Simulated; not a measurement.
# Ge8Ho3Ir4, PBE: a self-consistent calculation at fixed positions

Program: an electronic-structure code (development build), plane waves with its own PAW datasets. The cell is a crystal's, with a point defect. It was generated, and needn't be a real material.

## Input

Lengths are in Å, energies in eV and positions fractional. Keys for the starting density, mixing and convergence are left out.

```yaml
crystal:
  lattice:
    - [-0.059447, -0.152789, 9.344794]
    - [4.334287, -0.044068, -0.02824]
    - [2.113906, 7.779684, -4.823154]
  atoms:
    - { symbol: Ge, position: [0.570642, 0.427354, 0.154693] }
    - { symbol: Ge, position: [0.402073, 0.56531, 0.814893] }
    - { symbol: Ho, position: [0.742635, 0.796579, 0.436629] }
    - { symbol: Ge, position: [0.670771, 0.170346, 0.581008] }
    - { symbol: Ge, position: [0.061908, 0.786198, 0.439955] }
    - { symbol: Ge, position: [0.379209, 0.788075, 0.425738] }
    - { symbol: Ge, position: [0.948073, 0.185726, 0.593678] }
    - { symbol: Ir, position: [0.406411, 0.397091, 0.294588] }
    - { symbol: Ir, position: [0.110331, 0.65432, 0.719263] }
    - { symbol: Ir, position: [0.597058, 0.665595, 0.704448] }
    - { symbol: Ir, position: [0.903249, 0.310915, 0.300261] }
    - { symbol: Ge, position: [0.094036, 0.455142, 0.147139] }
    - { symbol: Ge, position: [0.937757, 0.606805, 0.847867] }
    - { symbol: Ho, position: [0.276293, 0.976655, 0.012266] }
    - { symbol: Ho, position: [0.722247, 0.972688, 0.0087] }
kpoints:
  mp_grid: { grid: [3, 4, 3], shift: [0.0, 0.5, 0.5] }
magnetization:
  spin_polarized: false
scf:
  occupations: { method: fermi_dirac }
  lower_state_search: "off"
hamiltonian:
  pseudopotentials: { kind: paw }
  xc: pbe
basis:
  ecutwfc: 420
```

## Result

- Free energy: -116057.2972 eV per cell, -7737.1531 eV per atom (its zero depends on the PAW datasets)
- Energy extrapolated to zero smearing: -116056.2061 eV per cell
- Valence electrons: 243
- k-points at the start of the run: 18
- Spin: not polarised

Electrons near each atom are the smooth valence density's integral over a sphere (radii in Å: Ge 1.40, Ho 1.40, Ir 1.40). The spheres may overlap, only waves up to 11 Å⁻¹ are summed, and the values aren't ionic charges.

| Atom | Electrons |
|---|---|
| Ge 1 | 13.07 |
| Ge 2 | 13.05 |
| Ho 3 | 19.22 |
| Ge 4 | 13.19 |
| Ge 5 | 13.16 |
| Ge 6 | 13.24 |
| Ge 7 | 13.35 |
| Ir 8 | 16.18 |
| Ir 9 | 16.29 |
| Ir 10 | 16.09 |
| Ir 11 | 16.04 |
| Ge 12 | 12.99 |
| Ge 13 | 13.06 |
| Ho 14 | 18.91 |
| Ho 15 | 18.86 |

Long-wave Fourier components of the smooth valence density, as its integral over the cell times exp(-iG·r), in electrons:

| h k l | d, Å | Re | Im |
|---|---|---|---|
| 1 0 -1 | 8.116 | -6.19 | -26.6 |
| 1 0 0 | 7.873 | 0.78 | 16.0 |
| 0 0 1 | 7.721 | -14.0 | -5.23 |
| 2 0 -1 | 4.670 | -37.0 | -8.34 |
| 1 0 -2 | 4.575 | -5.91 | 13.6 |
| 1 0 1 | 4.444 | -11.9 | -13.5 |
| 0 1 0 | 4.195 | -17.0 | 27.9 |
| 0 1 1 | 4.149 | -29.6 | -9.68 |
| 2 0 -2 | 4.058 | 4.03 | -1.38 |
| 1 -1 -1 | 3.951 | 0.45 | -5.21 |
| 2 0 0 | 3.937 | 3.73 | -2.36 |
| 1 1 0 | 3.911 | 11.8 | 11.8 |
| 0 0 2 | 3.860 | 6.56 | 3.87 |
| 1 1 -1 | 3.537 | -14.6 | -1.78 |

This state isn't known to be the ground state.
